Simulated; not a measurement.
# Mg8C8O24, PBE: a self-consistent calculation at fixed positions

Program: an electronic-structure code (development build), plane waves with its own PAW datasets. The cell is a slab in vacuum. It was generated, and needn't be a real material.

## Input

Lengths are in Å, energies in eV and positions fractional. Keys for the starting density, mixing and convergence are left out.

```yaml
crystal:
  lattice:
    - [4.613526, 0.0, 0.0]
    - [-2.410516, -5.306536, 0.0]
    - [0.0, 0.0, 28.387817]
  atoms:
    - { symbol: Mg, position: [0.858227, 0.072486, 0.05111] }
    - { symbol: Mg, position: [0.444284, 0.281981, 0.188568] }
    - { symbol: Mg, position: [0.039747, 0.47684, 0.326248] }
    - { symbol: Mg, position: [0.633706, 0.678974, 0.465358] }
    - { symbol: Mg, position: [0.155329, 0.674957, 0.1195] }
    - { symbol: Mg, position: [0.746516, 0.876094, 0.257235] }
    - { symbol: Mg, position: [0.337925, 0.084736, 0.395857] }
    - { symbol: Mg, position: [0.934618, 0.284706, 0.534821] }
    - { symbol: C, position: [0.497077, 0.368042, 0.083777] }
    - { symbol: C, position: [0.096316, 0.580697, 0.223707] }
    - { symbol: C, position: [0.683434, 0.782718, 0.360888] }
    - { symbol: C, position: [0.278404, 0.981377, 0.499919] }
    - { symbol: C, position: [0.204436, 0.77039, 0.014559] }
    - { symbol: C, position: [0.792157, 0.97634, 0.152737] }
    - { symbol: C, position: [0.384347, 0.172098, 0.291515] }
    - { symbol: C, position: [0.984416, 0.386042, 0.430213] }
    - { symbol: O, position: [0.393293, 0.43443, 0.123027] }
    - { symbol: O, position: [0.978784, 0.63293, 0.261981] }
    - { symbol: O, position: [0.577159, 0.837739, 0.399423] }
    - { symbol: O, position: [0.163308, 0.04227, 0.537386] }
    - { symbol: O, position: [0.776692, 0.37507, 0.084404] }
    - { symbol: O, position: [0.364135, 0.571634, 0.222084] }
    - { symbol: O, position: [0.963425, 0.783773, 0.3611] }
    - { symbol: O, position: [0.55653, 0.980733, 0.499372] }
    - { symbol: O, position: [0.336199, 0.320295, 0.04601] }
    - { symbol: O, position: [0.92835, 0.524189, 0.184914] }
    - { symbol: O, position: [0.529452, 0.726092, 0.322721] }
    - { symbol: O, position: [0.112495, 0.927335, 0.461131] }
    - { symbol: O, position: [0.909229, 0.915333, 0.114577] }
    - { symbol: O, position: [0.506674, 0.114824, 0.254114] }
    - { symbol: O, position: [0.090641, 0.327015, 0.392] }
    - { symbol: O, position: [0.688742, 0.527275, 0.530796] }
    - { symbol: O, position: [0.94022, 0.776777, 0.015677] }
    - { symbol: O, position: [0.530734, 0.976047, 0.153116] }
    - { symbol: O, position: [0.11531, 0.173528, 0.292575] }
    - { symbol: O, position: [0.708741, 0.377059, 0.430395] }
    - { symbol: O, position: [0.368099, 0.822726, 0.053361] }
    - { symbol: O, position: [0.960148, 0.029351, 0.192145] }
    - { symbol: O, position: [0.556776, 0.237262, 0.329908] }
    - { symbol: O, position: [0.14542, 0.438695, 0.468706] }
kpoints:
  mp_grid: { grid: [4, 4, 1], shift: [0.0, 0.5, 0.0] }
magnetization:
  spin_polarized: false
scf:
  occupations: { method: fermi_dirac }
  lower_state_search: "off"
hamiltonian:
  pseudopotentials: { kind: paw }
  xc: pbe
basis:
  ecutwfc: 420
```

## Result

- Free energy: -31029.6427 eV per cell, -775.7411 eV per atom (its zero depends on the PAW datasets)
- Energy extrapolated to zero smearing: -31029.4848 eV per cell
- Valence electrons: 256
- k-points at the start of the run: 8
- Spin: not polarised

Electrons near each atom are the smooth valence density's integral over a sphere (radii in Å: Mg 1.40, C 1.06, O 0.95). The spheres may overlap, only waves up to 11 Å⁻¹ are summed, and the values aren't ionic charges.

| Atom | Electrons |
|---|---|
| Mg 1 | 9.21 |
| Mg 2 | 9.34 |
| Mg 3 | 9.35 |
| Mg 4 | 9.36 |
| Mg 5 | 9.35 |
| Mg 6 | 9.40 |
| Mg 7 | 9.34 |
| Mg 8 | 9.01 |
| C 9 | 5.92 |
| C 10 | 5.92 |
| C 11 | 6.03 |
| C 12 | 5.83 |
| C 13 | 5.14 |
| C 14 | 6.04 |
| C 15 | 5.96 |
| C 16 | 6.08 |
| O 17 | 5.95 |
| O 18 | 5.98 |
| O 19 | 5.99 |
| O 20 | 5.89 |
| O 21 | 6.01 |
| O 22 | 6.05 |
| O 23 | 6.00 |
| O 24 | 5.98 |
| O 25 | 5.98 |
| O 26 | 5.98 |
| O 27 | 6.05 |
| O 28 | 5.98 |
| O 29 | 5.96 |
| O 30 | 5.97 |
| O 31 | 6.00 |
| O 32 | 5.42 |
| O 33 | 5.94 |
| O 34 | 6.12 |
| O 35 | 6.06 |
| O 36 | 6.06 |
| O 37 | 5.93 |
| O 38 | 5.96 |
| O 39 | 5.98 |
| O 40 | 6.00 |

Long-wave Fourier components of the smooth valence density, as its integral over the cell times exp(-iG·r), in electrons:

| h k l | d, Å | Re | Im |
|---|---|---|---|
| 0 0 1 | 28.388 | -28.3 | -142 |
| 0 0 2 | 14.194 | 22.2 | -9.29 |
| 0 0 3 | 9.463 | -23.6 | -34.9 |
| 0 0 4 | 7.097 | 15.6 | -16.4 |
| 0 0 5 | 5.678 | -16.7 | -10.0 |
| 0 1 0 | 5.306 | 5.44 | -0.56 |
| 0 1 1 | 5.216 | 3.47 | 9.12 |
| 0 1 -1 | 5.216 | -0.40 | 8.99 |
| 0 1 2 | 4.971 | 2.22 | -0.88 |
| 0 1 -2 | 4.971 | 8.78 | 0.72 |
| 0 0 6 | 4.731 | 6.44 | -18.3 |
| 0 1 3 | 4.628 | 7.11 | 5.97 |
| 0 1 -3 | 4.628 | -0.86 | 5.84 |
| 1 -1 0 | 4.261 | 2.37 | -1.91 |

This state isn't known to be the ground state.
